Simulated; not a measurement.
# YSi2Pt4H8Na4, PBEsol: a self-consistent calculation at fixed positions

Program: an electronic-structure code (development build), plane waves with its own PAW datasets. The cell is a stack of two films. It was generated, and needn't be a real material.

## Input

Lengths are in Å, energies in eV and positions fractional. Keys for the starting density, mixing and convergence are left out.

```yaml
crystal:
  lattice:
    - [5.415691, -0.000701, 0.011598]
    - [-2.509377, 4.777151, 0.003854]
    - [0.024895, 0.022348, 11.59619]
  atoms:
    - { symbol: "Y", position: [0.943497, 0.325148, 0.070432] }
    - { symbol: Si, position: [0.562406, 0.685329, 0.073729] }
    - { symbol: Si, position: [0.303997, 0.937014, 0.064427] }
    - { symbol: Pt, position: [0.421864, 0.304467, 0.214879] }
    - { symbol: Pt, position: [0.928652, 0.804978, 0.211185] }
    - { symbol: H, position: [0.727969, 0.989099, 0.560974] }
    - { symbol: H, position: [0.10843, 0.625734, 0.880088] }
    - { symbol: H, position: [0.57908, 0.155366, 0.419758] }
    - { symbol: H, position: [0.94293, 0.770952, 0.748145] }
    - { symbol: H, position: [0.155155, 0.730914, 0.416833] }
    - { symbol: H, position: [0.517662, 0.345015, 0.738993] }
    - { symbol: H, position: [0.320519, 0.577664, 0.556886] }
    - { symbol: H, position: [0.691759, 0.201922, 0.883554] }
    - { symbol: Pt, position: [0.427119, 0.840472, 0.495267] }
    - { symbol: Pt, position: [0.822849, 0.485387, 0.816973] }
    - { symbol: Na, position: [0.786975, 0.525509, 0.572234] }
    - { symbol: Na, position: [0.153097, 0.133493, 0.89559] }
    - { symbol: Na, position: [0.101277, 0.216274, 0.405132] }
    - { symbol: Na, position: [0.471756, 0.830185, 0.726348] }
kpoints:
  mp_grid: { grid: [4, 4, 2], shift: [0.5, 0.0, 0.5] }
magnetization:
  spin_polarized: false
scf:
  occupations: { method: fermi_dirac }
  lower_state_search: "off"
hamiltonian:
  pseudopotentials: { kind: paw }
  xc: pbesol
basis:
  ecutwfc: 420
```

## Result

- Free energy: -60604.8878 eV per cell, -3189.7309 eV per atom (its zero depends on the PAW datasets)
- Energy extrapolated to zero smearing: -60604.8288 eV per cell
- Valence electrons: 135
- k-points at the start of the run: 16
- Spin: not polarised

Electrons near each atom are the smooth valence density's integral over a sphere (radii in Å: Y 1.40, Si 1.40, Pt 1.40, H 0.66, Na 1.40). The spheres may overlap, only waves up to 11 Å⁻¹ are summed, and the values aren't ionic charges.

| Atom | Electrons |
|---|---|
| Y 1 | 8.81 |
| Si 2 | 3.45 |
| Si 3 | 3.44 |
| Pt 4 | 16.96 |
| Pt 5 | 16.97 |
| H 6 | 0.70 |
| H 7 | 0.74 |
| H 8 | 0.64 |
| H 9 | 0.74 |
| H 10 | 0.71 |
| H 11 | 0.66 |
| H 12 | 0.86 |
| H 13 | 0.75 |
| Pt 14 | 17.52 |
| Pt 15 | 17.51 |
| Na 16 | 8.27 |
| Na 17 | 8.39 |
| Na 18 | 8.29 |
| Na 19 | 8.31 |

Long-wave Fourier components of the smooth valence density, as its integral over the cell times exp(-iG·r), in electrons:

| h k l | d, Å | Re | Im |
|---|---|---|---|
| 0 0 1 | 11.596 | 2.03 | -10.1 |
| 0 0 2 | 5.798 | -10.6 | -3.92 |
| 1 0 0 | 4.794 | 2.03 | 3.08 |
| 0 1 0 | 4.777 | -6.26 | 2.64 |
| 1 -1 0 | 4.627 | 0.89 | -17.9 |
| 1 0 1 | 4.439 | 5.09 | 2.33 |
| 0 1 1 | 4.423 | -14.9 | -26.9 |
| 1 0 -1 | 4.422 | 31.4 | 8.41 |
| 0 1 -1 | 4.411 | 1.08 | -6.22 |
| 1 -1 1 | 4.300 | 7.62 | -39.2 |
| 1 -1 -1 | 4.295 | 15.4 | 14.8 |
| 0 0 3 | 3.865 | -41.1 | 4.59 |
| 1 0 2 | 3.705 | 5.43 | 0.49 |
| 0 1 2 | 3.694 | 21.7 | 3.44 |

This state isn't known to be the ground state.
